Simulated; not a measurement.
# Si4Ag4Sr2, r2SCAN: a self-consistent calculation at fixed positions

Program: an electronic-structure code (development build), plane waves with its own PAW datasets. The cell is disordered. It was generated, and needn't be a real material.

## Input

Lengths are in Å, energies in eV and positions fractional. Keys for the starting density, mixing and convergence are left out.

```yaml
crystal:
  lattice:
    - [5.850169, 0.170304, -0.267293]
    - [-0.560389, 6.109569, 0.012882]
    - [0.506395, -0.151374, 6.055463]
  atoms:
    - { symbol: Si, position: [0.31145, 0.133801, 0.220676] }
    - { symbol: Si, position: [0.31824, 0.326446, 0.8514] }
    - { symbol: Si, position: [0.924198, 0.176797, 0.046635] }
    - { symbol: Si, position: [0.766242, 0.714311, 0.620901] }
    - { symbol: Ag, position: [0.716789, 0.298665, 0.518229] }
    - { symbol: Ag, position: [0.093621, 0.05321, 0.592768] }
    - { symbol: Ag, position: [0.632717, 0.475455, 0.109103] }
    - { symbol: Ag, position: [0.554979, 0.984164, 0.884275] }
    - { symbol: Sr, position: [0.080985, 0.73931, 0.985887] }
    - { symbol: Sr, position: [0.277002, 0.593709, 0.473708] }
kpoints:
  mp_grid: { grid: [3, 3, 3], shift: [0.0, 0.5, 0.0] }
magnetization:
  spin_polarized: false
scf:
  occupations: { method: fermi_dirac }
  lower_state_search: "off"
hamiltonian:
  pseudopotentials: { kind: paw }
  xc: r2scan
basis:
  ecutwfc: 500
```

## Result

- Free energy: -40079.9441 eV per cell, -4007.9944 eV per atom (its zero depends on the PAW datasets)
- Energy extrapolated to zero smearing: -40079.8674 eV per cell
- Valence electrons: 112
- k-points at the start of the run: 14
- Spin: not polarised

Electrons near each atom are the smooth valence density's integral over a sphere (radii in Å: Si 1.40, Ag 1.40, Sr 1.40). The spheres may overlap, only waves up to 11 Å⁻¹ are summed, and the values aren't ionic charges.

| Atom | Electrons |
|---|---|
| Si 1 | 3.26 |
| Si 2 | 3.34 |
| Si 3 | 3.18 |
| Si 4 | 3.12 |
| Ag 5 | 18.01 |
| Ag 6 | 18.16 |
| Ag 7 | 18.13 |
| Ag 8 | 18.17 |
| Sr 9 | 8.19 |
| Sr 10 | 8.13 |

Long-wave Fourier components of the smooth valence density, as its integral over the cell times exp(-iG·r), in electrons:

| h k l | d, Å | Re | Im |
|---|---|---|---|
| 0 1 0 | 6.121 | 5.27 | -15.1 |
| 0 0 1 | 6.072 | -2.17 | 12.0 |
| 1 0 0 | 5.844 | -10.7 | 12.9 |
| 0 1 -1 | 4.372 | -1.78 | -9.06 |
| 1 -1 0 | 4.362 | -4.83 | -17.7 |
| 1 0 1 | 4.287 | -14.1 | 9.89 |
| 0 1 1 | 4.251 | -2.20 | 41.2 |
| 1 0 -1 | 4.138 | -22.8 | 1.81 |
| 1 1 0 | 4.103 | 24.5 | -9.74 |
| 1 -1 1 | 3.623 | -11.8 | -8.22 |
| 1 -1 -1 | 3.468 | 4.52 | 3.04 |
| 1 1 1 | 3.409 | -25.1 | -3.49 |
| 1 1 -1 | 3.390 | -19.1 | 17.7 |
| 0 2 0 | 3.060 | 19.2 | -0.38 |

This state isn't known to be the ground state.
